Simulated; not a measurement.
# Mg6Tb2, PBE: a self-consistent calculation at fixed positions

Program: an electronic-structure code (development build), plane waves with its own PAW datasets. The cell matches entry 1532744 of the Crystallography Open Database, at 0.962 times its volume per atom.

## Input

Lengths are in Å, energies in eV and positions fractional. Keys for the starting density, mixing and convergence are left out.

```yaml
crystal:
  lattice:
    - [0.0, 3.60103907, 3.60103907]
    - [7.20207814, 0.0, 7.20207814]
    - [3.60103907, 3.60103907, 0.0]
  atoms:
    - { symbol: Mg, position: [0.5, 0.25, 0.5] }
    - { symbol: Mg, position: [0.5, 0.75, 0.5] }
    - { symbol: Tb, position: [0.0, 0.0, 0.0], spin: 6.0 }
    - { symbol: Tb, position: [0.0, 0.5, 0.0], spin: -6.0 }
    - { symbol: Mg, position: [0.25, 0.125, 0.25] }
    - { symbol: Mg, position: [0.25, 0.625, 0.25] }
    - { symbol: Mg, position: [0.75, 0.375, 0.75] }
    - { symbol: Mg, position: [0.75, 0.875, 0.75] }
kpoints:
  mp_grid: { grid: [4, 2, 4], shift: [0.0, 0.0, 0.0] }
magnetization:
  spin_polarized: true
scf:
  occupations: { method: fermi_dirac, width: 0.0104 }
hamiltonian:
  pseudopotentials: { kind: paw }
  xc: pbe
basis:
  ecutwfc: 420
```

## Result

- Free energy: -31430.7504 eV per cell, -3928.8438 eV per atom (its zero depends on the PAW datasets)
- Energy extrapolated to zero smearing: -31430.7495 eV per cell
- Valence electrons: 98
- k-points at the start of the run: 20 (the crystal's symmetry wasn't imposed)
- Spin: collinear
- Total spin moment of the cell: about 0.0 μB

Electrons near each atom are the smooth valence density's integral over a sphere (radii in Å: Mg 1.40, Tb 1.40). The spheres may overlap, only waves up to 11 Å⁻¹ are summed, and the values aren't ionic charges. The spin moments are the program's own, from other spheres that don't overlap.

| Atom | Electrons | Spin moment, μB |
|---|---|---|
| Mg 1 | 8.92 | 0.00 |
| Mg 2 | 8.92 | 0.00 |
| Tb 3 | 16.79 | 5.98 |
| Tb 4 | 16.79 | -5.98 |
| Mg 5 | 9.00 | -0.01 |
| Mg 6 | 9.00 | 0.01 |
| Mg 7 | 9.00 | 0.01 |
| Mg 8 | 9.00 | -0.01 |

Long-wave Fourier components of the smooth valence density, as its integral over the cell times exp(-iG·r), in electrons:

| h k l | d, Å | Re | Im |
|---|---|---|---|
| 0 0 1 | 4.158 | 12.0 | 0.00 |
| 0 2 0 | 4.158 | 12.0 | 0.00 |
| 1 0 0 | 4.158 | 12.0 | 0.00 |
| 1 2 1 | 4.158 | 12.0 | 0.00 |
| 0 2 1 | 3.601 | 10.7 | 0.00 |
| 1 0 1 | 3.601 | 10.7 | 0.00 |
| 1 2 0 | 3.601 | 10.7 | 0.00 |
| 0 2 -1 | 2.546 | 59.2 | 0.00 |
| 1 0 -1 | 2.546 | 59.2 | 0.00 |
| 1 2 2 | 2.546 | 59.2 | 0.00 |
| 1 -2 0 | 2.546 | 59.2 | 0.00 |
| 1 4 1 | 2.546 | 59.2 | 0.00 |
| 2 2 1 | 2.546 | 59.2 | 0.00 |
| 0 2 2 | 2.171 | 5.01 | 0.00 |

This state isn't known to be the ground state. An open f shell has many self-consistent states, and a run often ends in a higher one.
